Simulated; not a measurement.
# BaCoO3, a composed functional: a self-consistent calculation at fixed positions

Program: an electronic-structure code (development build), plane waves with its own PAW datasets. The cell is a known structure type with other elements put in, at an estimated volume. It was generated, and needn't be a real material.

## Input

Lengths are in Å, energies in eV and positions fractional. Keys for the starting density, mixing and convergence are left out.

```yaml
crystal:
  lattice:
    - [3.99445778, 0.0, 0.0]
    - [0.01143185, 3.99443852, 0.0]
    - [0.01143185, 0.01140244, 3.99442837]
  atoms:
    - { symbol: Ba, position: [0.0, 0.0, 0.0], spin: 0.0 }
    - { symbol: Co, position: [0.4893, 0.4893, 0.4893], spin: 3.0 }
    - { symbol: O, position: [0.5113, 0.5113, 0.02], spin: 0.0 }
    - { symbol: O, position: [0.02, 0.5113, 0.5113], spin: 0.0 }
    - { symbol: O, position: [0.5113, 0.02, 0.5113], spin: 0.0 }
kpoints:
  mp_grid: { grid: [5, 5, 5], shift: [0, 0, 0] }
magnetization:
  spin_polarized: true
scf:
  occupations: { method: fermi_dirac, width: 0.0727 }
hamiltonian:
  pseudopotentials: { kind: paw }
  xc: { preset: r2scan0, exx: 0.392 }
basis:
  ecutwfc: 500
```

## Result

- Free energy: -12797.6640 eV per cell, -2559.5328 eV per atom (its zero depends on the PAW datasets)
- Energy extrapolated to zero smearing: -12797.6640 eV per cell
- Valence electrons: 45
- k-points at the start of the run: 19
- Spin: collinear
- Total spin moment of the cell: about 5.0 μB

Electrons near each atom are the smooth valence density's integral over a sphere (radii in Å: Ba 1.40, Co 1.39, O 0.95). The spheres may overlap, only waves up to 11 Å⁻¹ are summed, and the values aren't ionic charges. The spin moments are the program's own, from other spheres that don't overlap.

| Atom | Electrons | Spin moment, μB |
|---|---|---|
| Ba 1 | 7.38 | 0.01 |
| Co 2 | 16.94 | 3.21 |
| O 3 | 5.76 | 0.32 |
| O 4 | 5.56 | 0.87 |
| O 5 | 5.76 | 0.30 |

Long-wave Fourier components of the smooth valence density, as the integral over the cell of the density times exp(-iG·r), in electrons:

| h k l | d, Å | Re | Im |
|---|---|---|---|
| 0 0 1 | 3.994 | -13.5 | -0.87 |
| 0 1 0 | 3.994 | -13.5 | -0.86 |
| 1 0 0 | 3.994 | -14.1 | -0.82 |
| 0 1 1 | 2.829 | 10.4 | 2.74 |
| 1 0 1 | 2.829 | 10.7 | 2.69 |
| 1 1 0 | 2.829 | 10.6 | 2.70 |
| 0 1 -1 | 2.821 | 10.3 | -0.01 |
| 1 0 -1 | 2.821 | 10.7 | -0.02 |
| 1 -1 0 | 2.821 | 10.6 | -0.01 |
| 1 1 1 | 2.313 | 2.13 | -5.08 |
| 1 1 -1 | 2.304 | 1.96 | -1.68 |
| 1 -1 1 | 2.304 | 1.95 | -1.69 |
| 1 -1 -1 | 2.304 | 2.19 | 1.70 |
| 0 0 2 | 1.997 | 19.2 | -0.33 |

This state isn't known to be the ground state. A hybrid can settle in a wrong state on a partly filled d or f shell, so these values are doubtful.
